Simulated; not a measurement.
# Se4SnNaCu2, a composed functional: a self-consistent calculation at fixed positions

Program: an electronic-structure code (development build), plane waves with its own PAW datasets. The cell is a known structure type with other elements put in, at an estimated volume. It was generated, and needn't be a real material.

## Input

Lengths are in Å, energies in eV and positions fractional. Keys for the starting density, mixing and convergence are left out.

```yaml
crystal:
  lattice:
    - [0.0, 5.844592, 0.0]
    - [5.844592, 0.0, 0.0]
    - [2.922296, 2.922296, -5.712596]
  atoms:
    - { symbol: Se, position: [0.39975, 0.39975, 0.7247] }
    - { symbol: Se, position: [0.60025, 0.12445, 0.2753] }
    - { symbol: Se, position: [0.87555, 0.87555, 0.7247] }
    - { symbol: Se, position: [0.12445, 0.60025, 0.2753] }
    - { symbol: Sn, position: [0.5, 0.5, 0.0] }
    - { symbol: Na, position: [0.0, 0.0, 0.0] }
    - { symbol: Cu, position: [0.75, 0.25, 0.5] }
    - { symbol: Cu, position: [0.25, 0.75, 0.5] }
kpoints:
  mp_grid: { grid: [4, 4, 3], shift: [0.5, 0.5, 0.0] }
magnetization:
  spin_polarized: false
scf:
  occupations: { method: fermi_dirac }
  lower_state_search: "off"
hamiltonian:
  pseudopotentials: { kind: paw }
  xc: { exchange: slater, correlation: pbe }
basis:
  ecutwfc: 420
```

## Result

- Free energy: -41707.5283 eV per cell, -5213.4410 eV per atom (its zero depends on the PAW datasets)
- Energy extrapolated to zero smearing: -41707.4450 eV per cell
- Valence electrons: 125
- k-points at the start of the run: 16
- Spin: not polarised

Electrons near each atom are the smooth valence density's integral over a sphere (radii in Å: Se 1.40, Sn 1.40, Na 1.40, Cu 1.40). The spheres may overlap, only waves up to 11 Å⁻¹ are summed, and the values aren't ionic charges.

| Atom | Electrons |
|---|---|
| Se 1 | 15.05 |
| Se 2 | 15.05 |
| Se 3 | 15.05 |
| Se 4 | 15.05 |
| Sn 5 | 12.40 |
| Na 6 | 8.48 |
| Cu 7 | 18.54 |
| Cu 8 | 18.54 |

Long-wave Fourier components of the smooth valence density, as its integral over the cell times exp(-iG·r), in electrons:

| h k l | d, Å | Re | Im |
|---|---|---|---|
| 0 0 1 | 5.713 | -24.2 | 0.00 |
| 0 1 0 | 5.203 | -6.06 | 0.00 |
| 0 1 1 | 5.203 | -6.06 | 0.00 |
| 1 0 0 | 5.203 | -6.06 | 0.00 |
| 1 0 1 | 5.203 | -6.06 | 0.00 |
| 1 1 1 | 4.133 | -14.8 | 0.00 |
| 1 -1 0 | 4.133 | -14.8 | 0.00 |
| 1 1 0 | 3.348 | 46.0 | 45.5 |
| 1 1 2 | 3.348 | 46.0 | -45.5 |
| 1 -1 1 | 3.348 | 46.0 | 45.5 |
| 1 -1 -1 | 3.348 | 46.0 | -45.5 |
| 0 1 2 | 3.191 | 1.34 | 0.00 |
| 0 1 -1 | 3.191 | 1.34 | 0.00 |
| 1 0 2 | 3.191 | 1.34 | 0.00 |

This state isn't known to be the ground state.
